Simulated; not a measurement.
# Be2Pt2, LDA: a self-consistent calculation at fixed positions

Program: an electronic-structure code (development build), plane waves with its own PAW datasets. The cell is a known structure type with other elements put in, then strained and with its atoms displaced. It was generated, and needn't be a real material.

## Input

Lengths are in Å, energies in eV and positions fractional. Keys for the starting density, mixing and convergence are left out.

```yaml
crystal:
  lattice:
    - [3.083651, 0.01922, 0.008553]
    - [-1.52518, 2.560509, 0.072646]
    - [0.013876, 0.144101, 4.956268]
  atoms:
    - { symbol: Be, position: [0.346441, 0.659049, 0.016518] }
    - { symbol: Be, position: [0.681444, 0.338207, 0.493941] }
    - { symbol: Pt, position: [0.325133, 0.679643, 0.375572] }
    - { symbol: Pt, position: [0.667293, 0.35276, 0.850027] }
kpoints:
  mp_grid: { grid: [7, 7, 4], shift: [0.0, 0.0, 0.5] }
magnetization:
  spin_polarized: false
scf:
  occupations: { method: fermi_dirac }
  lower_state_search: "off"
hamiltonian:
  pseudopotentials: { kind: paw }
  xc: lda
basis:
  ecutwfc: 420
```

## Result

- Free energy: -24659.9848 eV per cell, -6164.9962 eV per atom (its zero depends on the PAW datasets)
- Energy extrapolated to zero smearing: -24659.9755 eV per cell
- Valence electrons: 40
- k-points at the start of the run: 98
- Spin: not polarised

Electrons near each atom are the smooth valence density's integral over a sphere (radii in Å: Be 1.31, Pt 1.40). The spheres may overlap, only waves up to 11 Å⁻¹ are summed, and the values aren't ionic charges.

| Atom | Electrons |
|---|---|
| Be 1 | 5.83 |
| Be 2 | 7.02 |
| Pt 3 | 18.00 |
| Pt 4 | 17.85 |

Long-wave Fourier components of the smooth valence density, as its integral over the cell times exp(-iG·r), in electrons:

| h k l | d, Å | Re | Im |
|---|---|---|---|
| 0 0 1 | 4.950 | -1.81 | 1.34 |
| 1 0 0 | 2.658 | -9.72 | -0.16 |
| 1 -1 0 | 2.629 | -10.1 | -1.18 |
| 0 1 0 | 2.567 | -10.0 | 0.96 |
| 0 0 2 | 2.475 | -1.78 | 17.2 |
| 1 0 1 | 2.376 | -11.0 | 8.25 |
| 1 -1 -1 | 2.347 | -9.03 | -9.38 |
| 0 1 1 | 2.335 | 10.2 | -9.94 |
| 1 0 -1 | 2.308 | 10.9 | 9.22 |
| 1 -1 1 | 2.297 | 12.1 | -7.28 |
| 0 1 -1 | 2.226 | -10.2 | -6.57 |
| 1 0 2 | 1.843 | 1.15 | -6.58 |
| 0 1 2 | 1.836 | 0.19 | -4.10 |
| 1 -1 -2 | 1.826 | 0.18 | 6.86 |

This state isn't known to be the ground state.
